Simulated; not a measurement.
# Bi3Si3Mg3, a composed functional: a self-consistent calculation at fixed positions

Program: an electronic-structure code (development build), plane waves with its own PAW datasets. The cell is a known structure type with other elements put in, at an estimated volume. It was generated, and needn't be a real material.

## Input

Lengths are in Å, energies in eV and positions fractional. Keys for the starting density, mixing and convergence are left out.

```yaml
crystal:
  lattice:
    - [7.761137, 0.0, 0.0]
    - [-3.880568, 6.721343, 0.0]
    - [0.0, 0.0, 3.55372]
  atoms:
    - { symbol: Bi, position: [0.0, 0.0, 0.0] }
    - { symbol: Bi, position: [0.3333, 0.6667, 0.5] }
    - { symbol: Bi, position: [0.6667, 0.3333, 0.5] }
    - { symbol: Si, position: [0.2816, 0.0, 0.5] }
    - { symbol: Si, position: [0.7184, 0.7184, 0.5] }
    - { symbol: Si, position: [0.0, 0.2816, 0.5] }
    - { symbol: Mg, position: [0.6152, 0.0, 0.0] }
    - { symbol: Mg, position: [0.3848, 0.3848, 0.0] }
    - { symbol: Mg, position: [0.0, 0.6152, 0.0] }
kpoints:
  mp_grid: { grid: [3, 3, 5], shift: [0.0, 0.0, 0.5] }
magnetization:
  spin_polarized: false
scf:
  occupations: { method: fermi_dirac }
  lower_state_search: "off"
hamiltonian:
  pseudopotentials: { kind: paw }
  xc: { exchange: r2scan, correlation: pbe }
basis:
  ecutwfc: 500
```

## Result

- Free energy: -44918.6464 eV per cell, -4990.9607 eV per atom (its zero depends on the PAW datasets)
- Energy extrapolated to zero smearing: -44918.5912 eV per cell
- Valence electrons: 87
- k-points at the start of the run: 12
- Spin: not polarised

Electrons near each atom are the smooth valence density's integral over a sphere (radii in Å: Bi 1.40, Si 1.40, Mg 1.40). The spheres may overlap, only waves up to 11 Å⁻¹ are summed, and the values aren't ionic charges.

| Atom | Electrons |
|---|---|
| Bi 1 | 13.02 |
| Bi 2 | 13.03 |
| Bi 3 | 13.03 |
| Si 4 | 3.21 |
| Si 5 | 3.21 |
| Si 6 | 3.21 |
| Mg 7 | 8.89 |
| Mg 8 | 8.89 |
| Mg 9 | 8.89 |

Long-wave Fourier components of the smooth valence density, as its integral over the cell times exp(-iG·r), in electrons:

| h k l | d, Å | Re | Im |
|---|---|---|---|
| 1 0 0 | 6.721 | -2.64 | 0.00 |
| 0 1 0 | 6.721 | -2.64 | 0.00 |
| 1 -1 0 | 6.721 | -2.66 | 0.00 |
| 1 1 0 | 3.881 | 16.7 | 13.6 |
| 2 -1 0 | 3.881 | 16.7 | -13.6 |
| 1 -2 0 | 3.881 | 16.7 | 13.6 |
| 0 0 1 | 3.554 | 8.63 | 0.00 |
| 2 0 0 | 3.361 | 7.97 | 0.00 |
| 0 2 0 | 3.361 | 7.97 | 0.00 |
| 2 -2 0 | 3.361 | 7.99 | 0.00 |
| 1 0 1 | 3.142 | 12.2 | 0.00 |
| 1 0 -1 | 3.142 | 12.2 | 0.00 |
| 0 1 1 | 3.142 | 12.2 | 0.00 |
| 0 1 -1 | 3.142 | 12.2 | 0.00 |

This state isn't known to be the ground state.
